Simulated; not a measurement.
# KAlO2, PBE: a self-consistent calculation at fixed positions

Program: an electronic-structure code (development build), plane waves with its own PAW datasets. The cell is a known structure type with other elements put in, at an estimated volume. It was generated, and needn't be a real material.

## Input

Lengths are in Å, energies in eV and positions fractional. Keys for the starting density, mixing and convergence are left out.

```yaml
crystal:
  lattice:
    - [1.575664, 2.72913, 0.0]
    - [-1.575664, 2.72913, 0.0]
    - [0.0, -1.81942, 5.816256]
  atoms:
    - { symbol: K, position: [0.0, 0.0, 0.0] }
    - { symbol: Al, position: [0.5, 0.5, 0.5] }
    - { symbol: O, position: [0.228, 0.228, 0.684] }
    - { symbol: O, position: [0.772, 0.772, 0.316] }
kpoints:
  mp_grid: { grid: [7, 7, 3], shift: [0.5, 0.5, 0.5] }
magnetization:
  spin_polarized: false
scf:
  occupations: { method: gaussian, width: 0.0353 }
  lower_state_search: "off"
hamiltonian:
  pseudopotentials: { kind: paw }
  xc: pbe
basis:
  ecutwfc: 420
```

## Result

- Free energy: -3213.9464 eV per cell, -803.4866 eV per atom (its zero depends on the PAW datasets)
- Energy extrapolated to zero smearing: -3213.9464 eV per cell
- Valence electrons: 24
- k-points at the start of the run: 44
- Spin: not polarised

Electrons near each atom are the smooth valence density's integral over a sphere (radii in Å: K 1.40, Al 1.40, O 0.95). The spheres may overlap, only waves up to 11 Å⁻¹ are summed, and the values aren't ionic charges.

| Atom | Electrons |
|---|---|
| K 1 | 8.01 |
| Al 2 | 2.36 |
| O 3 | 5.68 |
| O 4 | 5.68 |

Long-wave Fourier components of the smooth valence density, as the integral over the cell of the density times exp(-iG·r), in electrons:

| h k l | d, Å | Re | Im |
|---|---|---|---|
| 0 0 1 | 5.816 | 1.04 | 0.00 |
| 0 0 2 | 2.908 | -0.79 | 0.00 |
| 1 1 -1 | 2.696 | 5.53 | 0.00 |
| 0 1 0 | 2.696 | 5.53 | 0.00 |
| 1 0 0 | 2.696 | 5.53 | 0.00 |
| 1 1 0 | 2.605 | -3.34 | 0.00 |
| 0 1 -1 | 2.605 | -3.34 | 0.00 |
| 1 0 -1 | 2.605 | -3.34 | 0.00 |
| 1 1 -2 | 2.314 | 10.0 | 0.00 |
| 0 1 1 | 2.314 | 10.0 | 0.00 |
| 1 0 1 | 2.314 | 10.0 | 0.00 |
| 1 1 1 | 2.150 | 7.61 | 0.00 |
| 0 1 -2 | 2.150 | 7.61 | 0.00 |
| 1 0 -2 | 2.150 | 7.61 | 0.00 |

This state isn't known to be the ground state.
